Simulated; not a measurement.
# La4P4, PBE: a self-consistent calculation at fixed positions

Program: an electronic-structure code (development build), plane waves with its own PAW datasets. The cell is strained, with displaced atoms. It was generated, and needn't be a real material.

## Input

Lengths are in Å, energies in eV and positions fractional. Keys for the starting density, mixing and convergence are left out.

```yaml
crystal:
  lattice:
    - [-3.111953, 0.016051, 3.117753]
    - [3.142759, -6.232057, 3.116458]
    - [3.074542, 6.195941, 3.112445]
  atoms:
    - { symbol: La, position: [0.991039, 0.010656, 0.986103] }
    - { symbol: La, position: [0.017436, 0.494933, 0.485238] }
    - { symbol: La, position: [0.405884, 0.999217, 0.493378] }
    - { symbol: La, position: [0.462305, 0.460813, 0.003566] }
    - { symbol: P, position: [0.041314, 0.29048, 0.767379] }
    - { symbol: P, position: [0.024527, 0.69159, 0.234437] }
    - { symbol: P, position: [0.487465, 0.275504, 0.262201] }
    - { symbol: P, position: [0.505241, 0.76885, 0.754953] }
kpoints:
  mp_grid: { grid: [4, 3, 3], shift: [0.0, 0.5, 0.5] }
magnetization:
  spin_polarized: false
scf:
  occupations: { method: fermi_dirac }
  lower_state_search: "off"
hamiltonian:
  pseudopotentials: { kind: paw }
  xc: pbe
basis:
  ecutwfc: 420
```

## Result

- Free energy: -28033.8376 eV per cell, -3504.2297 eV per atom (its zero depends on the PAW datasets)
- Energy extrapolated to zero smearing: -28033.8285 eV per cell
- Valence electrons: 64
- k-points at the start of the run: 19
- Spin: not polarised

Electrons near each atom are the smooth valence density's integral over a sphere (radii in Å: La 1.40, P 1.39). The spheres may overlap, only waves up to 11 Å⁻¹ are summed, and the values aren't ionic charges.

| Atom | Electrons |
|---|---|
| La 1 | 8.10 |
| La 2 | 8.19 |
| La 3 | 8.10 |
| La 4 | 8.29 |
| P 5 | 4.57 |
| P 6 | 4.48 |
| P 7 | 4.55 |
| P 8 | 4.37 |

Long-wave Fourier components of the smooth valence density, as its integral over the cell times exp(-iG·r), in electrons:

| h k l | d, Å | Re | Im |
|---|---|---|---|
| 0 1 0 | 7.210 | -2.70 | -3.08 |
| 0 0 1 | 7.154 | 0.74 | -0.60 |
| 0 1 -1 | 6.214 | 0.33 | -4.98 |
| 1 0 0 | 4.405 | 1.06 | -7.12 |
| 0 1 1 | 4.400 | -0.31 | 0.85 |
| 1 -1 0 | 3.763 | 0.00 | -1.21 |
| 1 0 1 | 3.761 | -0.43 | 2.80 |
| 0 2 -1 | 3.760 | 1.88 | 2.21 |
| 1 1 0 | 3.755 | -1.86 | 0.23 |
| 1 0 -1 | 3.741 | 0.10 | 2.31 |
| 0 1 -2 | 3.736 | 0.50 | -2.38 |
| 1 -1 1 | 3.606 | 9.68 | 4.61 |
| 0 2 0 | 3.605 | 11.0 | 3.18 |
| 1 1 -1 | 3.581 | 9.14 | 4.97 |

This state isn't known to be the ground state.
